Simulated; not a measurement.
# Zr4N4Pt2, PBEsol with spin-orbit coupling: a self-consistent calculation at fixed positions

Program: an electronic-structure code (development build), plane waves with its own PAW datasets. The cell is a known structure type with other elements put in, at an estimated volume. It was generated, and needn't be a real material.

## Input

Lengths are in Å, energies in eV and positions fractional. Keys for the starting density, mixing and convergence are left out.

```yaml
crystal:
  lattice:
    - [3.529204, 0.0, 0.0]
    - [-1.764602, 3.056383, 0.0]
    - [0.0, 0.0, 12.527649]
  atoms:
    - { symbol: Zr, position: [0.3333, 0.6667, 0.8975] }
    - { symbol: Zr, position: [0.6666, 0.3333, 0.3975] }
    - { symbol: Zr, position: [0.3333, 0.6667, 0.6025] }
    - { symbol: Zr, position: [0.6667, 0.3334, 0.1025] }
    - { symbol: "N", position: [0.3333, 0.6667, 0.0809] }
    - { symbol: "N", position: [0.6666, 0.3333, 0.5809] }
    - { symbol: "N", position: [0.3333, 0.6667, 0.4191] }
    - { symbol: "N", position: [0.6667, 0.3334, 0.9191] }
    - { symbol: Pt, position: [0.0, 0.0, 0.25] }
    - { symbol: Pt, position: [0.0, 0.0, 0.75] }
kpoints:
  mp_grid: { grid: [6, 6, 2], shift: [0.0, 0.0, 0.0] }
magnetization:
  noncollinear: true
  spin_orbit: true
scf:
  occupations: { method: fermi_dirac, width: 0.0386 }
hamiltonian:
  pseudopotentials: { kind: paw_fr }
  xc: pbesol
basis:
  ecutwfc: 420
```

## Result

- Free energy: -42878.6976 eV per cell, -4287.8698 eV per atom (its zero depends on the PAW datasets)
- Energy extrapolated to zero smearing: -42878.6952 eV per cell
- Valence electrons: 104
- k-points at the start of the run: 26
- Spin: spinor wavefunctions, with every site's spin moment under 0.01 μB

Electrons near each atom are the smooth valence density's integral over a sphere (radii in Å: Zr 1.40, N 1.02, Pt 1.40). The spheres may overlap, only waves up to 11 Å⁻¹ are summed, and the values aren't ionic charges.

| Atom | Electrons |
|---|---|
| Zr 1 | 10.65 |
| Zr 2 | 10.65 |
| Zr 3 | 10.65 |
| Zr 4 | 10.65 |
| N 5 | 5.07 |
| N 6 | 5.07 |
| N 7 | 5.07 |
| N 8 | 5.07 |
| Pt 9 | 17.19 |
| Pt 10 | 17.19 |

Long-wave Fourier components of the smooth valence density, as its integral over the cell times exp(-iG·r), in electrons:

| h k l | d, Å | Re | Im |
|---|---|---|---|
| 0 0 2 | 6.264 | -11.2 | 0.00 |
| 0 0 4 | 3.132 | -4.73 | 0.00 |
| 0 1 0 | 3.056 | 2.89 | 0.00 |
| 1 0 0 | 3.056 | 2.89 | 0.00 |
| 1 -1 0 | 3.056 | 2.88 | -0.01 |
| 0 1 1 | 2.969 | -6.42 | 0.00 |
| 0 1 -1 | 2.969 | 6.41 | 0.00 |
| 1 0 1 | 2.969 | 6.42 | 0.00 |
| 1 0 -1 | 2.969 | -6.41 | 0.00 |
| 1 -1 1 | 2.969 | -6.41 | 0.00 |
| 1 -1 -1 | 2.969 | 6.41 | 0.00 |
| 0 1 2 | 2.747 | -26.4 | 0.00 |
| 0 1 -2 | 2.747 | -26.4 | 0.00 |
| 1 0 2 | 2.747 | -26.4 | 0.00 |

This state isn't known to be the ground state.
